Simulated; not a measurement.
# Ni4Sb2Te4, PBE: a self-consistent calculation at fixed positions

Program: an electronic-structure code (development build), plane waves with its own PAW datasets. The cell is strained, with displaced atoms. It was generated, and needn't be a real material.

## Input

Lengths are in Å, energies in eV and positions fractional. Keys for the starting density, mixing and convergence are left out.

```yaml
crystal:
  lattice:
    - [1.904427, 3.321933, 0.017884]
    - [-1.924798, 3.333695, -0.004688]
    - [0.090556, 0.030565, 15.424579]
  atoms:
    - { symbol: Ni, position: [0.05493, 0.990226, 0.16538] }
    - { symbol: Ni, position: [0.964649, 0.024409, 0.662698] }
    - { symbol: Ni, position: [0.995042, 0.9739, 0.331597] }
    - { symbol: Ni, position: [0.97758, 0.009983, 0.83863] }
    - { symbol: Sb, position: [0.308295, 0.439366, 0.248142] }
    - { symbol: Sb, position: [0.723679, 0.656214, 0.745224] }
    - { symbol: Te, position: [0.316701, 0.370398, 0.583614] }
    - { symbol: Te, position: [0.687067, 0.728562, 0.098963] }
    - { symbol: Te, position: [0.316793, 0.371928, 0.898631] }
    - { symbol: Te, position: [0.738219, 0.663353, 0.409375] }
kpoints:
  mp_grid: { grid: [5, 5, 2], shift: [0.5, 0.5, 0.5] }
magnetization:
  spin_polarized: false
scf:
  occupations: { method: fermi_dirac }
  lower_state_search: "off"
hamiltonian:
  pseudopotentials: { kind: paw }
  xc: pbe
basis:
  ecutwfc: 420
```

## Result

- Free energy: -64247.4272 eV per cell, -6424.7427 eV per atom (its zero depends on the PAW datasets)
- Energy extrapolated to zero smearing: -64247.3611 eV per cell
- Valence electrons: 166
- k-points at the start of the run: 25
- Spin: not polarised

Electrons near each atom are the smooth valence density's integral over a sphere (radii in Å: Ni 1.38, Sb 1.40, Te 1.40). The spheres may overlap, only waves up to 11 Å⁻¹ are summed, and the values aren't ionic charges.

| Atom | Electrons |
|---|---|
| Ni 1 | 18.40 |
| Ni 2 | 18.09 |
| Ni 3 | 18.32 |
| Ni 4 | 18.25 |
| Sb 5 | 13.48 |
| Sb 6 | 13.30 |
| Te 7 | 14.18 |
| Te 8 | 14.28 |
| Te 9 | 14.29 |
| Te 10 | 14.23 |

Long-wave Fourier components of the smooth valence density, as its integral over the cell times exp(-iG·r), in electrons:

| h k l | d, Å | Re | Im |
|---|---|---|---|
| 0 0 1 | 15.424 | -1.26 | -0.96 |
| 0 0 2 | 7.712 | -37.5 | -0.60 |
| 0 0 3 | 5.141 | -5.51 | 2.95 |
| 0 0 4 | 3.856 | -43.1 | -0.20 |
| 0 1 0 | 3.328 | 21.9 | 8.67 |
| 1 1 0 | 3.328 | 24.3 | 11.7 |
| 1 0 0 | 3.310 | 37.8 | 2.22 |
| 0 1 -1 | 3.259 | -8.28 | 1.95 |
| 1 1 1 | 3.256 | -2.59 | -3.98 |
| 1 1 -1 | 3.250 | 3.66 | -1.49 |
| 0 1 1 | 3.247 | 16.6 | 0.13 |
| 1 0 1 | 3.244 | -7.64 | -4.09 |
| 1 0 -1 | 3.228 | 3.24 | -3.80 |
| 0 0 5 | 3.085 | -4.13 | -0.76 |

This state isn't known to be the ground state.
